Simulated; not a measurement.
# Lu2Zr2, a composed functional: a self-consistent calculation at fixed positions

Program: an electronic-structure code (development build), plane waves with its own PAW datasets. The cell is a slab in vacuum. It was generated, and needn't be a real material.

## Input

Lengths are in Å, energies in eV and positions fractional. Keys for the starting density, mixing and convergence are left out.

```yaml
crystal:
  lattice:
    - [3.644498, 0.0, 0.0]
    - [-0.150414, 3.520276, 0.0]
    - [0.0, 0.0, 22.58695334]
  atoms:
    - { symbol: Lu, position: [0.995622, 0.046854, 0.37632344] }
    - { symbol: Lu, position: [0.954033, 0.025017, 0.53269699] }
    - { symbol: Zr, position: [0.464039, 0.521362, 0.45759421] }
    - { symbol: Zr, position: [0.470803, 0.554195, 0.62367656] }
kpoints:
  mp_grid: { grid: [5, 5, 1], shift: [0.0, 0.5, 0.0] }
magnetization:
  spin_polarized: false
scf:
  occupations: { method: fermi_dirac, width: 0.02 }
  lower_state_search: "off"
hamiltonian:
  pseudopotentials: { kind: paw }
  xc: { exchange: slater, correlation: pbe }
efield:
  axis: 3
  dipole_correction: true
basis:
  ecutwfc: 420
```

## Result

- Free energy: -36882.2154 eV per cell, -9220.5538 eV per atom (its zero depends on the PAW datasets)
- Energy extrapolated to zero smearing: -36882.2075 eV per cell
- Valence electrons: 74
- k-points at the start of the run: 13
- Spin: not polarised

Electrons near each atom are the smooth valence density's integral over a sphere (radii in Å: Lu 1.40, Zr 1.40). The spheres may overlap, only waves up to 11 Å⁻¹ are summed, and the values aren't ionic charges.

| Atom | Electrons |
|---|---|
| Lu 1 | 22.88 |
| Lu 2 | 23.04 |
| Zr 3 | 10.12 |
| Zr 4 | 9.79 |

Long-wave Fourier components of the smooth valence density, as its integral over the cell times exp(-iG·r), in electrons:

| h k l | d, Å | Re | Im |
|---|---|---|---|
| 0 0 1 | 22.587 | -61.8 | -7.14 |
| 0 0 2 | 11.293 | 32.6 | 8.97 |
| 0 0 3 | 7.529 | -3.19 | -3.35 |
| 0 0 4 | 5.647 | -12.0 | -7.34 |
| 0 0 5 | 4.517 | 9.03 | 17.7 |
| 0 0 6 | 3.764 | 4.57 | -22.7 |
| 1 0 0 | 3.641 | 23.1 | 3.03 |
| 1 0 1 | 3.595 | -19.8 | -15.4 |
| 1 0 -1 | 3.595 | -19.2 | 9.08 |
| 0 1 0 | 3.520 | 22.9 | -5.11 |
| 0 1 1 | 3.478 | -23.9 | -6.98 |
| 0 1 -1 | 3.478 | -15.0 | 15.3 |
| 1 0 2 | 3.466 | 11.9 | 18.0 |
| 1 0 -2 | 3.466 | 9.53 | -11.0 |

This state isn't known to be the ground state.
